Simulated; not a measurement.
# Si4As4Ca2, PBE: a self-consistent calculation at fixed positions

Program: an electronic-structure code (development build), plane waves with its own PAW datasets. The cell is a known structure type with other elements put in, at an estimated volume. It was generated, and needn't be a real material.

## Input

Lengths are in Å, energies in eV and positions fractional. Keys for the starting density, mixing and convergence are left out.

```yaml
crystal:
  lattice:
    - [3.951217, 0.0, 0.0]
    - [-1.975608, 3.421857, 0.0]
    - [0.0, 0.0, 16.884255]
  atoms:
    - { symbol: Si, position: [0.33333, 0.66667, 0.17198] }
    - { symbol: Si, position: [0.66667, 0.33333, 0.67198] }
    - { symbol: Si, position: [0.33333, 0.66667, 0.32802] }
    - { symbol: Si, position: [0.66667, 0.33333, 0.82802] }
    - { symbol: As, position: [0.33333, 0.66667, 0.60362] }
    - { symbol: As, position: [0.66667, 0.33333, 0.10362] }
    - { symbol: As, position: [0.33333, 0.66667, 0.89638] }
    - { symbol: As, position: [0.66667, 0.33333, 0.39638] }
    - { symbol: Ca, position: [0.0, 0.0, 0.0] }
    - { symbol: Ca, position: [0.0, 0.0, 0.5] }
kpoints:
  mp_grid: { grid: [5, 5, 1], shift: [0.0, 0.0, 0.0] }
magnetization:
  spin_polarized: false
scf:
  occupations: { method: gaussian, width: 0.1147 }
  lower_state_search: "off"
hamiltonian:
  pseudopotentials: { kind: paw }
  xc: pbe
basis:
  ecutwfc: 420
```

## Result

- Free energy: -25602.4129 eV per cell, -2560.2413 eV per atom (its zero depends on the PAW datasets)
- Energy extrapolated to zero smearing: -25602.3890 eV per cell
- Valence electrons: 96
- k-points at the start of the run: 5
- Spin: not polarised

Electrons near each atom are the smooth valence density's integral over a sphere (radii in Å: Si 1.40, As 1.40, Ca 1.40). The spheres may overlap, only waves up to 11 Å⁻¹ are summed, and the values aren't ionic charges.

| Atom | Electrons |
|---|---|
| Si 1 | 3.10 |
| Si 2 | 3.10 |
| Si 3 | 3.10 |
| Si 4 | 3.10 |
| As 5 | 14.18 |
| As 6 | 14.18 |
| As 7 | 14.18 |
| As 8 | 14.18 |
| Ca 9 | 8.59 |
| Ca 10 | 8.59 |

Long-wave Fourier components of the smooth valence density, as its integral over the cell times exp(-iG·r), in electrons:

| h k l | d, Å | Re | Im |
|---|---|---|---|
| 0 0 2 | 8.442 | 25.6 | 0.00 |
| 0 0 4 | 4.221 | -30.2 | 0.00 |
| 0 1 0 | 3.422 | -12.4 | 0.00 |
| 1 0 0 | 3.422 | -12.4 | 0.00 |
| 1 -1 0 | 3.422 | -12.4 | 0.00 |
| 1 -1 1 | 3.354 | -18.5 | 0.00 |
| 1 -1 -1 | 3.354 | 18.5 | 0.00 |
| 0 1 1 | 3.354 | -18.5 | 0.00 |
| 0 1 -1 | 3.354 | 18.5 | 0.00 |
| 1 0 1 | 3.354 | 18.5 | 0.00 |
| 1 0 -1 | 3.354 | -18.5 | 0.00 |
| 1 -1 2 | 3.171 | 7.54 | 0.00 |
| 1 -1 -2 | 3.171 | 7.54 | 0.00 |
| 0 1 2 | 3.171 | 7.54 | 0.00 |

This state isn't known to be the ground state.
